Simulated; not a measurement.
# Ge4Os4, PBE: a self-consistent calculation at fixed positions

Program: an electronic-structure code (development build), plane waves with its own PAW datasets. The cell is a known structure type with other elements put in, then strained and with its atoms displaced. It was generated, and needn't be a real material.

## Input

Lengths are in Å, energies in eV and positions fractional. Keys for the starting density, mixing and convergence are left out.

```yaml
crystal:
  lattice:
    - [4.787668, -0.021504, 0.065391]
    - [-0.021504, 4.760332, -0.042269]
    - [0.065391, -0.042269, 4.635615]
  atoms:
    - { symbol: Ge, position: [0.834753, 0.835286, 0.84449] }
    - { symbol: Ge, position: [0.660242, 0.1536, 0.337317] }
    - { symbol: Ge, position: [0.345465, 0.6621, 0.168925] }
    - { symbol: Ge, position: [0.159816, 0.33404, 0.661876] }
    - { symbol: Os, position: [0.135297, 0.145607, 0.139165] }
    - { symbol: Os, position: [0.355106, 0.852304, 0.640243] }
    - { symbol: Os, position: [0.652924, 0.363549, 0.865131] }
    - { symbol: Os, position: [0.857066, 0.627276, 0.355111] }
kpoints:
  mp_grid: { grid: [4, 4, 4], shift: [0.5, 0.5, 0.0] }
magnetization:
  spin_polarized: false
scf:
  occupations: { method: fermi_dirac }
  lower_state_search: "off"
hamiltonian:
  pseudopotentials: { kind: paw }
  xc: pbe
basis:
  ecutwfc: 420
```

## Result

- Free energy: -62715.3759 eV per cell, -7839.4220 eV per atom (its zero depends on the PAW datasets)
- Energy extrapolated to zero smearing: -62715.3325 eV per cell
- Valence electrons: 120
- k-points at the start of the run: 32
- Spin: not polarised

Electrons near each atom are the smooth valence density's integral over a sphere (radii in Å: Ge 1.40, Os 1.40). The spheres may overlap, only waves up to 11 Å⁻¹ are summed, and the values aren't ionic charges.

| Atom | Electrons |
|---|---|
| Ge 1 | 13.76 |
| Ge 2 | 13.81 |
| Ge 3 | 13.80 |
| Ge 4 | 13.75 |
| Os 5 | 15.37 |
| Os 6 | 15.36 |
| Os 7 | 15.38 |
| Os 8 | 15.40 |

Long-wave Fourier components of the smooth valence density, as its integral over the cell times exp(-iG·r), in electrons:

| h k l | d, Å | Re | Im |
|---|---|---|---|
| 1 0 0 | 4.786 | 0.60 | 1.21 |
| 0 1 0 | 4.760 | -1.20 | -0.10 |
| 0 0 1 | 4.634 | 0.67 | -1.00 |
| 1 -1 0 | 3.390 | -0.70 | -0.20 |
| 1 0 1 | 3.376 | 1.01 | 1.09 |
| 1 1 0 | 3.360 | -0.20 | -4.29 |
| 0 1 -1 | 3.350 | 0.30 | -1.86 |
| 0 1 1 | 3.291 | -0.28 | -1.29 |
| 1 0 -1 | 3.284 | 0.18 | 2.09 |
| 1 -1 1 | 2.779 | 15.1 | 6.80 |
| 1 1 1 | 2.729 | 13.3 | -7.17 |
| 1 1 -1 | 2.712 | 12.4 | 6.96 |
| 1 -1 -1 | 2.695 | 13.6 | -7.77 |
| 2 0 0 | 2.393 | -20.7 | 0.07 |

This state isn't known to be the ground state.
